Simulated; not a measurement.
# N8Be4Si4, a composed functional: a self-consistent calculation at fixed positions

Program: an electronic-structure code (development build), plane waves with its own PAW datasets. The cell is a known structure type with other elements put in, at an estimated volume, with no exact symmetry. It was generated, and needn't be a real material.

## Input

Lengths are in Å, energies in eV and positions fractional. Keys for the starting density, mixing and convergence are left out.

```yaml
crystal:
  lattice:
    - [5.03639476, 0.2715627, -0.13638968]
    - [0.31357684, 5.87310163, -0.14679885]
    - [-0.1280861, -0.11939082, 4.70213861]
  atoms:
    - { symbol: "N", position: [0.080914, 0.129232, 0.363326] }
    - { symbol: "N", position: [0.923423, 0.876604, 0.885061] }
    - { symbol: "N", position: [0.422018, 0.612244, 0.898638] }
    - { symbol: "N", position: [0.600001, 0.389054, 0.377353] }
    - { symbol: Be, position: [0.078734, 0.619589, 0.015553] }
    - { symbol: Be, position: [0.886433, 0.370913, 0.496672] }
    - { symbol: Be, position: [0.407462, 0.129759, 0.524905] }
    - { symbol: Be, position: [0.581807, 0.873193, 0.012781] }
    - { symbol: "N", position: [0.080271, 0.6382, 0.383468] }
    - { symbol: "N", position: [0.949678, 0.371607, 0.873216] }
    - { symbol: "N", position: [0.415348, 0.138037, 0.877284] }
    - { symbol: "N", position: [0.569052, 0.860306, 0.364437] }
    - { symbol: Si, position: [0.070478, 0.116659, 0.009796] }
    - { symbol: Si, position: [0.915442, 0.86475, 0.490232] }
    - { symbol: Si, position: [0.406672, 0.636505, 0.525761] }
    - { symbol: Si, position: [0.545391, 0.36423, 0.987745] }
kpoints:
  mp_grid: { grid: [4, 3, 4], shift: [0.0, 0.5, 0.0] }
magnetization:
  spin_polarized: false
scf:
  occupations: { method: gaussian, width: 0.1175 }
  lower_state_search: "off"
hamiltonian:
  pseudopotentials: { kind: paw }
  xc:
    exchange: { pbe: { weight: 1.0, kappa: 0.498, mu: 0.2066 } }
    correlation: lyp
basis:
  ecutwfc: 420
```

## Result

- Free energy: -5965.3702 eV per cell, -372.8356 eV per atom (its zero depends on the PAW datasets)
- Energy extrapolated to zero smearing: -5965.3702 eV per cell
- Valence electrons: 64
- k-points at the start of the run: 26
- Spin: not polarised

Electrons near each atom are the smooth valence density's integral over a sphere (radii in Å: N 1.02, Be 1.31, Si 1.40). The spheres may overlap, only waves up to 11 Å⁻¹ are summed, and the values aren't ionic charges.

| Atom | Electrons |
|---|---|
| N 1 | 5.24 |
| N 2 | 5.23 |
| N 3 | 5.37 |
| N 4 | 5.26 |
| Be 5 | 3.32 |
| Be 6 | 3.66 |
| Be 7 | 3.06 |
| Be 8 | 3.12 |
| N 9 | 5.41 |
| N 10 | 5.15 |
| N 11 | 5.36 |
| N 12 | 5.20 |
| Si 13 | 5.77 |
| Si 14 | 5.40 |
| Si 15 | 5.27 |
| Si 16 | 5.81 |

Long-wave Fourier components of the smooth valence density, as the integral over the cell of the density times exp(-iG·r), in electrons:

| h k l | d, Å | Re | Im |
|---|---|---|---|
| 0 1 0 | 5.843 | -0.69 | 0.21 |
| 1 0 0 | 5.010 | 0.49 | -1.01 |
| 0 0 1 | 4.693 | 0.90 | -0.76 |
| 1 1 0 | 4.018 | 2.30 | -0.32 |
| 0 1 -1 | 3.744 | -0.99 | -2.28 |
| 1 -1 0 | 3.620 | 2.79 | 0.16 |
| 0 1 1 | 3.579 | 1.66 | -3.14 |
| 1 0 -1 | 3.514 | -0.96 | -1.00 |
| 1 0 1 | 3.342 | 0.45 | -0.94 |
| 1 1 -1 | 3.167 | 1.27 | 1.48 |
| 1 1 1 | 2.949 | -2.03 | -0.06 |
| 0 2 0 | 2.921 | -1.22 | -0.07 |
| 1 -1 -1 | 2.877 | 1.40 | 0.59 |
| 1 -1 1 | 2.856 | 1.49 | 0.81 |

This state isn't known to be the ground state.
